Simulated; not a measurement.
# B4Ag5Ca2, PBE: a self-consistent calculation at fixed positions

Program: an electronic-structure code (development build), plane waves with its own PAW datasets. The cell is a known structure type with other elements put in, then strained and with its atoms displaced. It was generated, and needn't be a real material.

## Input

Lengths are in Å, energies in eV and positions fractional. Keys for the starting density, mixing and convergence are left out.

```yaml
crystal:
  lattice:
    - [-5.866294, 0.001512, 0.004423]
    - [2.928603, 0.005455, 6.026386]
    - [2.931801, 5.222931, 0.003174]
  atoms:
    - { symbol: B, position: [0.465575, 0.235969, 0.654424] }
    - { symbol: B, position: [0.80566, 0.235899, 0.331098] }
    - { symbol: B, position: [0.523388, 0.781214, 0.295926] }
    - { symbol: B, position: [0.17895, 0.746115, 0.649591] }
    - { symbol: Ag, position: [0.288873, 0.520511, 0.460385] }
    - { symbol: Ag, position: [0.744508, 0.486527, 0.46709] }
    - { symbol: Ag, position: [0.498955, 0.015409, 0.007271] }
    - { symbol: Ca, position: [0.131838, 0.236925, 0.998988] }
    - { symbol: Ca, position: [0.854899, 0.686, 0.004537] }
    - { symbol: Ag, position: [0.025204, 0.97389, 0.517575] }
    - { symbol: Ag, position: [0.491326, 0.997605, 0.473052] }
kpoints:
  mp_grid: { grid: [4, 3, 4], shift: [0.5, 0.5, 0.0] }
magnetization:
  spin_polarized: false
scf:
  occupations: { method: fermi_dirac }
  lower_state_search: "off"
hamiltonian:
  pseudopotentials: { kind: paw }
  xc: pbe
basis:
  ecutwfc: 420
```

## Result

- Free energy: -42203.3857 eV per cell, -3836.6714 eV per atom (its zero depends on the PAW datasets)
- Energy extrapolated to zero smearing: -42203.3160 eV per cell
- Valence electrons: 127
- k-points at the start of the run: 24
- Spin: not polarised

Electrons near each atom are the smooth valence density's integral over a sphere (radii in Å: B 1.15, Ag 1.40, Ca 1.40). The spheres may overlap, only waves up to 11 Å⁻¹ are summed, and the values aren't ionic charges.

| Atom | Electrons |
|---|---|
| B 1 | 2.62 |
| B 2 | 2.62 |
| B 3 | 2.82 |
| B 4 | 2.73 |
| Ag 5 | 18.30 |
| Ag 6 | 18.32 |
| Ag 7 | 18.45 |
| Ca 8 | 8.37 |
| Ca 9 | 8.37 |
| Ag 10 | 18.50 |
| Ag 11 | 18.48 |

Long-wave Fourier components of the smooth valence density, as its integral over the cell times exp(-iG·r), in electrons:

| h k l | d, Å | Re | Im |
|---|---|---|---|
| 0 1 0 | 6.029 | 15.1 | 1.46 |
| 0 0 1 | 5.224 | -36.8 | -9.77 |
| 1 0 0 | 4.714 | -13.5 | -2.70 |
| 1 0 -1 | 4.708 | -4.93 | -3.12 |
| 1 -1 -1 | 4.707 | -10.8 | -2.22 |
| 1 -1 0 | 4.706 | -9.90 | -9.29 |
| 0 1 1 | 3.952 | 12.3 | -0.07 |
| 0 1 -1 | 3.944 | 11.6 | -9.63 |
| 1 1 0 | 3.164 | -14.4 | -2.99 |
| 1 1 -1 | 3.160 | -26.8 | -3.34 |
| 1 -2 -1 | 3.159 | -20.7 | 3.89 |
| 1 -2 0 | 3.157 | -19.6 | -4.38 |
| 0 2 0 | 3.014 | 46.8 | -4.09 |
| 2 -1 -1 | 2.933 | -18.1 | 15.5 |

This state isn't known to be the ground state.
